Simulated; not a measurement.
# Ca4Bi8, r2SCAN: a self-consistent calculation at fixed positions

Program: an electronic-structure code (development build), plane waves with its own PAW datasets. The cell is a slab in vacuum. It was generated, and needn't be a real material.

## Input

Lengths are in Å, energies in eV and positions fractional. Keys for the starting density, mixing and convergence are left out.

```yaml
crystal:
  lattice:
    - [8.636951, 0.0, 0.0]
    - [-0.313697, 4.709905, 0.0]
    - [0.0, 0.0, 19.714014]
  atoms:
    - { symbol: Ca, position: [0.916189, 0.741827, 0.176435] }
    - { symbol: Ca, position: [0.058023, 0.695235, 0.404869] }
    - { symbol: Ca, position: [0.270222, 0.244389, 0.129334] }
    - { symbol: Ca, position: [0.417982, 0.223265, 0.363855] }
    - { symbol: Bi, position: [0.141027, 0.748684, 0.020832] }
    - { symbol: Bi, position: [0.284638, 0.738749, 0.251682] }
    - { symbol: Bi, position: [0.914941, 0.257081, 0.050934] }
    - { symbol: Bi, position: [0.058814, 0.22053, 0.281572] }
    - { symbol: Bi, position: [0.574482, 0.724276, 0.097701] }
    - { symbol: Bi, position: [0.710465, 0.755679, 0.329705] }
    - { symbol: Bi, position: [0.623157, 0.245399, 0.219569] }
    - { symbol: Bi, position: [0.771159, 0.225913, 0.439842] }
kpoints:
  mp_grid: { grid: [2, 4, 1], shift: [0.5, 0.5, 0.0] }
magnetization:
  spin_polarized: false
scf:
  occupations: { method: fermi_dirac }
  lower_state_search: "off"
hamiltonian:
  pseudopotentials: { kind: paw }
  xc: r2scan
basis:
  ecutwfc: 500
```

## Result

- Free energy: -106578.7127 eV per cell, -8881.5594 eV per atom (its zero depends on the PAW datasets)
- Energy extrapolated to zero smearing: -106578.6165 eV per cell
- Valence electrons: 160
- k-points at the start of the run: 4
- Spin: not polarised

Electrons near each atom are the smooth valence density's integral over a sphere (radii in Å: Ca 1.40, Bi 1.40). The spheres may overlap, only waves up to 11 Å⁻¹ are summed, and the values aren't ionic charges.

| Atom | Electrons |
|---|---|
| Ca 1 | 8.39 |
| Ca 2 | 8.33 |
| Ca 3 | 8.37 |
| Ca 4 | 8.34 |
| Bi 5 | 12.83 |
| Bi 6 | 12.89 |
| Bi 7 | 12.80 |
| Bi 8 | 12.92 |
| Bi 9 | 12.77 |
| Bi 10 | 12.85 |
| Bi 11 | 12.82 |
| Bi 12 | 12.82 |

Long-wave Fourier components of the smooth valence density, as its integral over the cell times exp(-iG·r), in electrons:

| h k l | d, Å | Re | Im |
|---|---|---|---|
| 0 0 1 | 19.714 | 16.3 | -106 |
| 0 0 2 | 9.857 | -11.9 | -2.13 |
| 1 0 0 | 8.618 | 13.9 | 8.80 |
| 1 0 1 | 7.896 | 10.8 | -13.9 |
| 1 0 -1 | 7.896 | 1.67 | -13.0 |
| 0 0 3 | 6.571 | 18.1 | -21.0 |
| 1 0 2 | 6.488 | 10.4 | 10.2 |
| 1 0 -2 | 6.488 | 20.7 | 2.28 |
| 1 0 3 | 5.226 | 27.1 | -13.9 |
| 1 0 -3 | 5.226 | -1.34 | -4.38 |
| 0 0 4 | 4.928 | 5.36 | -12.7 |
| 0 1 0 | 4.710 | -0.05 | -0.28 |
| 0 1 1 | 4.581 | -3.79 | 11.0 |
| 0 1 -1 | 4.581 | -1.97 | 12.4 |

This state isn't known to be the ground state.
